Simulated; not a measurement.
# Mo2Cd2, a composed functional: a self-consistent calculation at fixed positions

Program: an electronic-structure code (development build), plane waves with its own PAW datasets. The cell is a known structure type with other elements put in, at an estimated volume. It was generated, and needn't be a real material.

## Input

Lengths are in Å, energies in eV and positions fractional. Keys for the starting density, mixing and convergence are left out.

```yaml
crystal:
  lattice:
    - [2.03428141, 3.52347338, 0.0]
    - [-2.03428141, 3.52347338, 0.0]
    - [0.0, 0.0, 5.71371864]
  atoms:
    - { symbol: Mo, position: [0.3333, 0.3334, 0.25], spin: 2.0 }
    - { symbol: Mo, position: [0.6666, 0.6667, 0.75], spin: 2.0 }
    - { symbol: Cd, position: [0.0, 0.0, 0.0] }
    - { symbol: Cd, position: [0.0, 0.0, 0.5] }
kpoints:
  mp_grid: { grid: [5, 5, 3], shift: [0, 0, 0] }
magnetization:
  spin_polarized: true
scf:
  occupations: { method: methfessel_paxton, width: 0.2361 }
hamiltonian:
  pseudopotentials: { kind: paw }
  xc:
    exchange: pbe
    correlation: pbe
    exx: { coeff: 0.177, omega: 0.119 }
basis:
  ecutwfc: 420
```

## Result

- Free energy: -26422.8949 eV per cell, -6605.7237 eV per atom (its zero depends on the PAW datasets)
- Energy extrapolated to zero smearing: -26422.8962 eV per cell
- Valence electrons: 68
- k-points at the start of the run: 18
- Spin: collinear
- Total spin moment of the cell: about 0.0 μB

Electrons near each atom are the smooth valence density's integral over a sphere (radii in Å: Mo 1.40, Cd 1.40). The spheres may overlap, only waves up to 11 Å⁻¹ are summed, and the values aren't ionic charges. The spin moments are the program's own, from other spheres that don't overlap.

| Atom | Electrons | Spin moment, μB |
|---|---|---|
| Mo 1 | 12.39 | 2.50 |
| Mo 2 | 12.39 | -2.50 |
| Cd 3 | 19.15 | 0.00 |
| Cd 4 | 19.15 | 0.00 |

Long-wave Fourier components of the smooth valence density, as its integral over the cell times exp(-iG·r), in electrons:

| h k l | d, Å | Re | Im |
|---|---|---|---|
| 0 1 0 | 3.523 | 20.7 | 0.00 |
| 1 0 0 | 3.523 | 20.7 | 0.00 |
| 1 1 0 | 3.523 | 20.7 | 0.00 |
| 0 1 1 | 2.999 | -13.2 | 0.00 |
| 0 1 -1 | 2.999 | 13.2 | 0.00 |
| 1 0 1 | 2.999 | -13.2 | 0.00 |
| 1 0 -1 | 2.999 | 13.2 | 0.00 |
| 1 1 1 | 2.999 | 13.2 | 0.00 |
| 1 1 -1 | 2.999 | -13.2 | 0.00 |
| 0 0 2 | 2.857 | 11.4 | 0.00 |
| 0 1 2 | 2.219 | 25.9 | 0.00 |
| 0 1 -2 | 2.219 | 25.9 | 0.00 |
| 1 0 2 | 2.219 | 25.9 | 0.00 |
| 1 0 -2 | 2.219 | 25.9 | 0.00 |

This state isn't known to be the ground state.
